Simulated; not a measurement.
# Ge2ThRu2, PBEsol with spin-orbit coupling: a self-consistent calculation at fixed positions

Program: an electronic-structure code (development build), plane waves with its own PAW datasets. The cell is a known structure type with other elements put in, at an estimated volume. It was generated, and needn't be a real material.

## Input

Lengths are in Å, energies in eV and positions fractional. Keys for the starting density, mixing and convergence are left out.

```yaml
crystal:
  lattice:
    - [0.0, 4.294096, 0.0]
    - [4.294096, 0.0, 0.0]
    - [2.147048, 2.147048, -5.009779]
  atoms:
    - { symbol: Ge, position: [0.375, 0.375, 0.25] }
    - { symbol: Ge, position: [0.625, 0.625, 0.75] }
    - { symbol: Th, position: [0.0, 0.0, 0.0] }
    - { symbol: Ru, position: [0.75, 0.25, 0.5], spin: 2, spin_axis: [0.36651, 0.36651, -0.85519] }
    - { symbol: Ru, position: [0.25, 0.75, 0.5], spin: 2, spin_axis: [0.36651, 0.36651, -0.85519] }
kpoints:
  mp_grid: { grid: [5, 5, 4], shift: [0.0, 0.0, 0.0] }
magnetization:
  noncollinear: true
  spin_orbit: true
scf:
  occupations: { method: fermi_dirac }
hamiltonian:
  pseudopotentials: { kind: paw_fr }
  xc: pbesol
basis:
  ecutwfc: 420
```

## Result

- Free energy: -33274.5060 eV per cell, -6654.9012 eV per atom (its zero depends on the PAW datasets)
- Energy extrapolated to zero smearing: -33274.4605 eV per cell
- Valence electrons: 72
- k-points at the start of the run: 33
- Spin: spinor wavefunctions, with every site's spin moment under 0.01 μB

Electrons near each atom are the smooth valence density's integral over a sphere (radii in Å: Ge 1.40, Th 1.40, Ru 1.40). The spheres may overlap, only waves up to 11 Å⁻¹ are summed, and the values aren't ionic charges.

| Atom | Electrons |
|---|---|
| Ge 1 | 13.44 |
| Ge 2 | 13.44 |
| Th 3 | 8.45 |
| Ru 4 | 15.33 |
| Ru 5 | 15.33 |

Long-wave Fourier components of the smooth valence density, as its integral over the cell times exp(-iG·r), in electrons:

| h k l | d, Å | Re | Im |
|---|---|---|---|
| 0 0 1 | 5.010 | -18.8 | 0.00 |
| 0 1 0 | 3.947 | -9.67 | 0.00 |
| 0 1 1 | 3.947 | -9.67 | 0.00 |
| 1 0 0 | 3.947 | -9.67 | 0.00 |
| 1 0 1 | 3.947 | -9.67 | 0.00 |
| 1 1 1 | 3.036 | 3.77 | 0.00 |
| 1 -1 0 | 3.036 | 3.76 | 0.00 |
| 0 1 2 | 2.636 | 15.4 | 0.00 |
| 0 1 -1 | 2.636 | 15.4 | 0.00 |
| 1 0 2 | 2.636 | 15.4 | 0.00 |
| 1 0 -1 | 2.636 | 15.4 | 0.00 |
| 1 1 0 | 2.597 | 19.3 | 0.00 |
| 1 1 2 | 2.597 | 19.3 | 0.00 |
| 1 -1 1 | 2.597 | 19.3 | 0.00 |

This state isn't known to be the ground state.
